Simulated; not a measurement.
# PbBi, a composed functional: a self-consistent calculation at fixed positions

Program: an electronic-structure code (development build), plane waves with its own PAW datasets. The cell is a crystal's, with a point defect. It was generated, and needn't be a real material.

## Input

Lengths are in Å, energies in eV and positions fractional. Keys for the starting density, mixing and convergence are left out.

```yaml
crystal:
  lattice:
    - [-2.466606, 0.016223, 2.375546]
    - [0.02482, -2.379004, 2.384143]
    - [2.433512, 4.723941, 2.374897]
  atoms:
    - { symbol: Pb, position: [0.000884, 0.031692, 0.003445] }
    - { symbol: Bi, position: [0.488698, 0.989058, 0.510904] }
kpoints:
  mp_grid: { grid: [6, 6, 3], shift: [0.5, 0.5, 0.5] }
magnetization:
  spin_polarized: false
scf:
  occupations: { method: cold, width: 0.0302 }
  lower_state_search: "off"
hamiltonian:
  pseudopotentials: { kind: paw }
  xc: { exchange: rpw86, correlation: lda }
basis:
  ecutwfc: 420
```

## Result

- Free energy: -24666.8755 eV per cell, -12333.4377 eV per atom (its zero depends on the PAW datasets)
- Energy extrapolated to zero smearing: -24666.8754 eV per cell
- Valence electrons: 29
- k-points at the start of the run: 54
- Spin: not polarised

Electrons near each atom are the smooth valence density's integral over a sphere (radii in Å: Pb 1.40, Bi 1.40). The spheres may overlap, only waves up to 11 Å⁻¹ are summed, and the values aren't ionic charges.

| Atom | Electrons |
|---|---|
| Pb 1 | 12.08 |
| Bi 2 | 12.90 |

Long-wave Fourier components of the smooth valence density, as its integral over the cell times exp(-iG·r), in electrons:

| h k l | d, Å | Re | Im |
|---|---|---|---|
| 0 0 1 | 5.527 | -0.76 | 0.58 |
| 1 0 0 | 2.968 | -0.41 | -0.59 |
| 0 1 -1 | 2.891 | -0.46 | -2.31 |
| 1 1 0 | 2.875 | -0.47 | -2.52 |
| 0 1 0 | 2.802 | 14.1 | -0.87 |
| 1 0 1 | 2.788 | 14.2 | -0.17 |
| 1 1 -1 | 2.764 | 13.8 | 0.25 |
| 0 0 2 | 2.763 | 13.9 | -1.28 |
| 1 0 -1 | 2.470 | 12.0 | 0.96 |
| 1 1 1 | 2.380 | 11.3 | -0.84 |
| 0 1 -2 | 2.374 | 11.2 | 0.33 |
| 0 1 1 | 2.233 | -0.30 | -1.11 |
| 1 1 -2 | 2.202 | -0.02 | -2.19 |
| 1 0 2 | 2.186 | -0.15 | 0.09 |

This state isn't known to be the ground state.
